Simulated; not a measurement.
# SmSi2Ru2, r2SCAN: a self-consistent calculation at fixed positions

Program: an electronic-structure code (development build), plane waves with its own PAW datasets. The cell matches entry 1538169 of the Crystallography Open Database, at 1.002 times its volume per atom.

## Input

Lengths are in Å, energies in eV and positions fractional. Keys for the starting density, mixing and convergence are left out.

```yaml
crystal:
  lattice:
    - [-2.08676285, 2.08676285, 4.83297479]
    - [2.08676285, -2.08676285, 4.83297479]
    - [2.08676285, 2.08676285, -4.83297479]
  atoms:
    - { symbol: Sm, position: [0.0, 0.0, 0.0] }
    - { symbol: Si, position: [0.375, 0.375, 0.0] }
    - { symbol: Si, position: [0.625, 0.625, 0.0] }
    - { symbol: Ru, position: [0.75, 0.25, 0.5] }
    - { symbol: Ru, position: [0.25, 0.75, 0.5] }
kpoints:
  mp_grid: { grid: [5, 5, 6], shift: [0.5, 0.5, 0.0] }
magnetization:
  spin_polarized: false
scf:
  occupations: { method: methfessel_paxton, width: 0.0417 }
hamiltonian:
  pseudopotentials: { kind: paw }
  xc: r2scan
basis:
  ecutwfc: 500
```

## Result

- Free energy: -21317.0844 eV per cell, -4263.4169 eV per atom (its zero depends on the PAW datasets)
- Energy extrapolated to zero smearing: -21317.0844 eV per cell
- Valence electrons: 56
- k-points at the start of the run: 76 (the crystal's symmetry wasn't imposed)
- Spin: not polarised

Electrons near each atom are the smooth valence density's integral over a sphere (radii in Å: Sm 1.40, Si 1.40, Ru 1.40). The spheres may overlap, only waves up to 11 Å⁻¹ are summed, and the values aren't ionic charges.

| Atom | Electrons |
|---|---|
| Sm 1 | 13.69 |
| Si 2 | 3.93 |
| Si 3 | 3.93 |
| Ru 4 | 15.42 |
| Ru 5 | 15.42 |

Long-wave Fourier components of the smooth valence density, as its integral over the cell times exp(-iG·r), in electrons:

| h k l | d, Å | Re | Im |
|---|---|---|---|
| 1 1 -1 | 4.833 | -14.0 | 0.00 |
| 0 1 0 | 3.832 | 7.99 | 0.00 |
| 0 1 -1 | 3.832 | 8.00 | 0.00 |
| 1 0 0 | 3.832 | 8.00 | 0.00 |
| 1 0 -1 | 3.832 | 7.99 | 0.00 |
| 0 0 1 | 2.951 | -8.50 | 0.00 |
| 1 -1 0 | 2.951 | -8.51 | 0.00 |
| 1 2 -2 | 2.550 | 8.11 | 0.00 |
| 1 2 -1 | 2.550 | 8.11 | 0.00 |
| 2 1 -2 | 2.550 | 8.11 | 0.00 |
| 2 1 -1 | 2.550 | 8.11 | 0.00 |
| 0 2 -1 | 2.519 | 23.2 | 0.00 |
| 1 1 0 | 2.519 | 23.2 | 0.00 |
| 1 1 -2 | 2.519 | 23.2 | 0.00 |

This state isn't known to be the ground state.
